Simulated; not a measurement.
# O8Li2Fe2P2, PBE: a self-consistent calculation at fixed positions

Program: an electronic-structure code (development build), plane waves with its own PAW datasets. The cell is strained, with displaced atoms. It was generated, and needn't be a real material.

## Input

Lengths are in Å, energies in eV and positions fractional. Keys for the starting density, mixing and convergence are left out.

```yaml
crystal:
  lattice:
    - [2.837023, 4.050138, 0.068236]
    - [2.817643, -4.037174, 0.080025]
    - [-0.165315, 0.008793, -6.160656]
  atoms:
    - { symbol: O, position: [0.709202, 0.741529, 0.769299] }
    - { symbol: O, position: [0.292664, 0.258027, 0.260432] }
    - { symbol: O, position: [0.765782, 0.730237, 0.256465] }
    - { symbol: O, position: [0.246818, 0.321138, 0.724024] }
    - { symbol: Li, position: [0.68399, 0.347197, 0.737397] }
    - { symbol: Li, position: [0.33553, 0.673161, 0.262013] }
    - { symbol: Fe, position: [0.005626, 0.010759, 0.016476] }
    - { symbol: Fe, position: [0.006037, 0.026431, 0.492052] }
    - { symbol: P, position: [0.340942, 0.638567, 0.763132] }
    - { symbol: P, position: [0.625917, 0.332176, 0.246794] }
    - { symbol: O, position: [0.226688, 0.767403, 0.970349] }
    - { symbol: O, position: [0.741502, 0.241131, 0.458273] }
    - { symbol: O, position: [0.749725, 0.230096, 0.04703] }
    - { symbol: O, position: [0.23574, 0.748436, 0.536416] }
kpoints:
  mp_grid: { grid: [4, 4, 3], shift: [0.0, 0.0, 0.0] }
magnetization:
  spin_polarized: false
scf:
  occupations: { method: fermi_dirac }
  lower_state_search: "off"
hamiltonian:
  pseudopotentials: { kind: paw }
  xc: pbe
basis:
  ecutwfc: 420
```

## Result

- Free energy: -15423.5417 eV per cell, -1101.6816 eV per atom (its zero depends on the PAW datasets)
- Energy extrapolated to zero smearing: -15423.3967 eV per cell
- Valence electrons: 96
- k-points at the start of the run: 26
- Spin: not polarised

Electrons near each atom are the smooth valence density's integral over a sphere (radii in Å: O 0.95, Li 1.40, Fe 1.40, P 1.39). The spheres may overlap, only waves up to 11 Å⁻¹ are summed, and the values aren't ionic charges.

| Atom | Electrons |
|---|---|
| O 1 | 5.71 |
| O 2 | 5.87 |
| O 3 | 5.66 |
| O 4 | 5.96 |
| Li 5 | 3.67 |
| Li 6 | 3.75 |
| Fe 7 | 15.88 |
| Fe 8 | 15.76 |
| P 9 | 8.53 |
| P 10 | 8.52 |
| O 11 | 5.85 |
| O 12 | 5.92 |
| O 13 | 5.91 |
| O 14 | 5.80 |

Long-wave Fourier components of the smooth valence density, as its integral over the cell times exp(-iG·r), in electrons:

| h k l | d, Å | Re | Im |
|---|---|---|---|
| 0 0 1 | 6.154 | -0.97 | -3.10 |
| 1 0 0 | 4.641 | 20.2 | -1.13 |
| 0 1 0 | 4.620 | 19.2 | -2.65 |
| 1 -1 0 | 4.044 | 21.3 | 2.09 |
| 1 0 -1 | 3.782 | -4.51 | 2.80 |
| 0 1 -1 | 3.778 | 7.14 | 7.10 |
| 1 0 1 | 3.633 | 5.13 | -0.01 |
| 0 1 1 | 3.617 | -4.05 | -1.28 |
| 1 -1 1 | 3.384 | -5.02 | -3.04 |
| 1 -1 -1 | 3.375 | 4.49 | 0.17 |
| 0 0 2 | 3.077 | 14.3 | -1.09 |
| 1 1 0 | 2.824 | 28.6 | 0.02 |
| 1 1 -1 | 2.620 | -0.57 | 2.19 |
| 0 1 -2 | 2.616 | 29.6 | -1.57 |

This state isn't known to be the ground state.
